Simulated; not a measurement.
# LiTe2Ni2, r2SCAN0: a self-consistent calculation at fixed positions

Program: an electronic-structure code (development build), plane waves with its own PAW datasets. The cell is a known structure type with other elements put in, at an estimated volume. It was generated, and needn't be a real material.

## Input

Lengths are in Å, energies in eV and positions fractional. Keys for the starting density, mixing and convergence are left out.

```yaml
crystal:
  lattice:
    - [0.0, 4.258188, 0.0]
    - [4.258188, 0.0, 0.0]
    - [2.129094, 2.129094, -5.205081]
  atoms:
    - { symbol: Li, position: [0.0, 0.0, 0.0] }
    - { symbol: Te, position: [0.3828, 0.3828, 0.2344] }
    - { symbol: Te, position: [0.6172, 0.6172, 0.7656] }
    - { symbol: Ni, position: [0.75, 0.25, 0.5], spin: 2.0 }
    - { symbol: Ni, position: [0.25, 0.75, 0.5], spin: 2.0 }
kpoints:
  mp_grid: { grid: [3, 3, 2], shift: [0, 0, 0] }
magnetization:
  spin_polarized: true
scf:
  occupations: { method: fermi_dirac }
hamiltonian:
  pseudopotentials: { kind: paw }
  xc: r2scan0
basis:
  ecutwfc: 500
```

## Result

The hybrid ran on the mesh above. Its free energy and density were then corrected to a 5×5×4 mesh, by adding the change that an r2SCAN run showed between the two meshes.

- Free energy: -25879.2105 eV per cell, -5175.8421 eV per atom (its zero depends on the PAW datasets)
- Valence electrons: 71
- Spin: collinear
- Total spin moment of the cell: about -0.1 μB

Electrons near each atom are the smooth valence density's integral over a sphere (radii in Å: Li 1.40, Te 1.40, Ni 1.38). The spheres may overlap, only waves up to 11 Å⁻¹ are summed, and the values aren't ionic charges. The spin moments are the program's own, from other spheres that don't overlap.

| Atom | Electrons | Spin moment, μB |
|---|---|---|
| Li 1 | 2.33 | 0.00 |
| Te 2 | 14.45 | -0.01 |
| Te 3 | 14.45 | -0.01 |
| Ni 4 | 17.76 | -0.04 |
| Ni 5 | 17.76 | -0.04 |

Long-wave Fourier components of the smooth valence density, as its integral over the cell times exp(-iG·r), in electrons:

| h k l | d, Å | Re | Im |
|---|---|---|---|
| 0 0 1 | 5.205 | -27.8 | 0.00 |
| 0 1 0 | 3.941 | -14.8 | 0.00 |
| 0 1 1 | 3.941 | -14.8 | 0.00 |
| 1 0 0 | 3.941 | -14.8 | 0.00 |
| 1 0 1 | 3.941 | -14.8 | 0.00 |
| 1 1 1 | 3.011 | -7.06 | 0.00 |
| 1 -1 0 | 3.011 | -7.06 | 0.00 |
| 0 1 2 | 2.690 | 11.7 | 0.00 |
| 0 1 -1 | 2.690 | 11.7 | 0.00 |
| 1 0 2 | 2.690 | 11.7 | 0.00 |
| 1 0 -1 | 2.690 | 11.7 | 0.00 |
| 1 1 0 | 2.606 | 28.8 | 0.00 |
| 1 1 2 | 2.606 | 28.8 | 0.00 |
| 1 -1 1 | 2.606 | 28.8 | 0.00 |

This state isn't known to be the ground state.
